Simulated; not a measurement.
# H2O4, r2SCAN: a self-consistent calculation at fixed positions

Program: an electronic-structure code (development build), plane waves with its own PAW datasets. The cell is a known structure type with other elements put in, at an estimated volume. It was generated, and needn't be a real material.

## Input

Lengths are in Å, energies in eV and positions fractional. Keys for the starting density, mixing and convergence are left out.

```yaml
crystal:
  lattice:
    - [1.120194, 1.940231, 0.0]
    - [-1.120194, 1.940231, 0.0]
    - [0.0, 0.0, 8.832171]
  atoms:
    - { symbol: H, position: [0.33333, 0.33334, 0.25] }
    - { symbol: H, position: [0.66666, 0.66667, 0.75] }
    - { symbol: O, position: [0.33333, 0.33334, 0.621] }
    - { symbol: O, position: [0.66666, 0.66667, 0.121] }
    - { symbol: O, position: [0.33333, 0.33334, 0.879] }
    - { symbol: O, position: [0.66667, 0.66667, 0.379] }
kpoints:
  mp_grid: { grid: [9, 9, 2], shift: [0.0, 0.0, 0.5] }
magnetization:
  spin_polarized: false
scf:
  occupations: { method: fermi_dirac }
  lower_state_search: "off"
hamiltonian:
  pseudopotentials: { kind: paw }
  xc: r2scan
basis:
  ecutwfc: 500
```

## Result

- Free energy: -2284.7445 eV per cell, -380.7907 eV per atom (its zero depends on the PAW datasets)
- Energy extrapolated to zero smearing: -2284.6503 eV per cell
- Valence electrons: 26
- k-points at the start of the run: 12
- Spin: not polarised

Electrons near each atom are the smooth valence density's integral over a sphere (radii in Å: H 0.66, O 0.95). The spheres may overlap, only waves up to 11 Å⁻¹ are summed, and the values aren't ionic charges.

| Atom | Electrons |
|---|---|
| H 1 | 0.41 |
| H 2 | 0.41 |
| O 3 | 5.24 |
| O 4 | 5.24 |
| O 5 | 5.24 |
| O 6 | 5.24 |

Long-wave Fourier components of the smooth valence density, as its integral over the cell times exp(-iG·r), in electrons:

| h k l | d, Å | Re | Im |
|---|---|---|---|
| 0 0 2 | 4.416 | -0.27 | 0.00 |
| 0 0 4 | 2.208 | -12.2 | 0.00 |
| 0 1 0 | 1.940 | -5.79 | 0.00 |
| 1 0 0 | 1.940 | -5.79 | 0.00 |
| 1 1 0 | 1.940 | -5.79 | 0.00 |
| 0 1 1 | 1.895 | 6.01 | 0.00 |
| 0 1 -1 | 1.895 | -6.01 | 0.00 |
| 1 0 1 | 1.895 | 6.01 | 0.00 |
| 1 0 -1 | 1.895 | -6.01 | 0.00 |
| 1 1 1 | 1.895 | -6.01 | 0.00 |
| 1 1 -1 | 1.895 | 6.01 | 0.00 |
| 0 1 2 | 1.776 | -0.03 | 0.00 |
| 0 1 -2 | 1.776 | -0.03 | 0.00 |
| 1 0 2 | 1.776 | -0.03 | 0.00 |

This state isn't known to be the ground state.
